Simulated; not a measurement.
# S4Nb2Sn2, RPBE: a self-consistent calculation at fixed positions

Program: an electronic-structure code (development build), plane waves with its own PAW datasets. The cell is strained, with displaced atoms. It was generated, and needn't be a real material.

## Input

Lengths are in Å, energies in eV and positions fractional. Keys for the starting density, mixing and convergence are left out.

```yaml
crystal:
  lattice:
    - [3.16425, -0.016644, -0.054088]
    - [-1.596539, 2.93496, -0.05462]
    - [-0.282644, -0.492764, 17.680119]
  atoms:
    - { symbol: S, position: [0.991733, 0.016411, 0.159858] }
    - { symbol: S, position: [0.985615, 0.011351, 0.657358] }
    - { symbol: S, position: [0.997047, 0.981122, 0.336078] }
    - { symbol: S, position: [0.008154, 0.024332, 0.845154] }
    - { symbol: Nb, position: [0.298162, 0.665044, 0.245842] }
    - { symbol: Nb, position: [0.68606, 0.344554, 0.749404] }
    - { symbol: Sn, position: [0.008032, 0.01128, 0.996886] }
    - { symbol: Sn, position: [0.003033, 0.011531, 0.495578] }
kpoints:
  mp_grid: { grid: [6, 6, 1], shift: [0.0, 0.5, 0.0] }
magnetization:
  spin_polarized: false
scf:
  occupations: { method: fermi_dirac }
  lower_state_search: "off"
hamiltonian:
  pseudopotentials: { kind: paw }
  xc: rpbe
basis:
  ecutwfc: 420
```

## Result

- Free energy: -24812.0794 eV per cell, -3101.5099 eV per atom (its zero depends on the PAW datasets)
- Energy extrapolated to zero smearing: -24812.0302 eV per cell
- Valence electrons: 78
- k-points at the start of the run: 18
- Spin: not polarised

Electrons near each atom are the smooth valence density's integral over a sphere (radii in Å: S 1.32, Nb 1.40, Sn 1.40). The spheres may overlap, only waves up to 11 Å⁻¹ are summed, and the values aren't ionic charges.

| Atom | Electrons |
|---|---|
| S 1 | 5.58 |
| S 2 | 5.49 |
| S 3 | 5.54 |
| S 4 | 5.46 |
| Nb 5 | 11.66 |
| Nb 6 | 11.46 |
| Sn 7 | 12.12 |
| Sn 8 | 12.10 |

Long-wave Fourier components of the smooth valence density, as the integral over the cell of the density times exp(-iG·r), in electrons:

| h k l | d, Å | Re | Im |
|---|---|---|---|
| 0 0 1 | 17.652 | 0.49 | -0.34 |
| 0 0 2 | 8.826 | -7.03 | 0.45 |
| 0 0 3 | 5.884 | -0.62 | 0.73 |
| 0 0 4 | 4.413 | 28.8 | 3.03 |
| 0 0 5 | 3.530 | 0.27 | -0.70 |
| 0 0 6 | 2.942 | 12.6 | 1.23 |
| 0 1 0 | 2.923 | 18.7 | -1.42 |
| 0 1 -1 | 2.910 | -11.6 | 0.29 |
| 0 1 1 | 2.858 | 11.3 | -0.71 |
| 0 1 -2 | 2.822 | 18.1 | -2.01 |
| 1 -1 0 | 2.795 | 16.7 | 0.71 |
| 1 0 0 | 2.768 | 19.7 | -0.52 |
| 1 -1 -1 | 2.762 | -9.28 | -0.48 |
| 1 -1 1 | 2.760 | 9.28 | 0.74 |

This state isn't known to be the ground state.
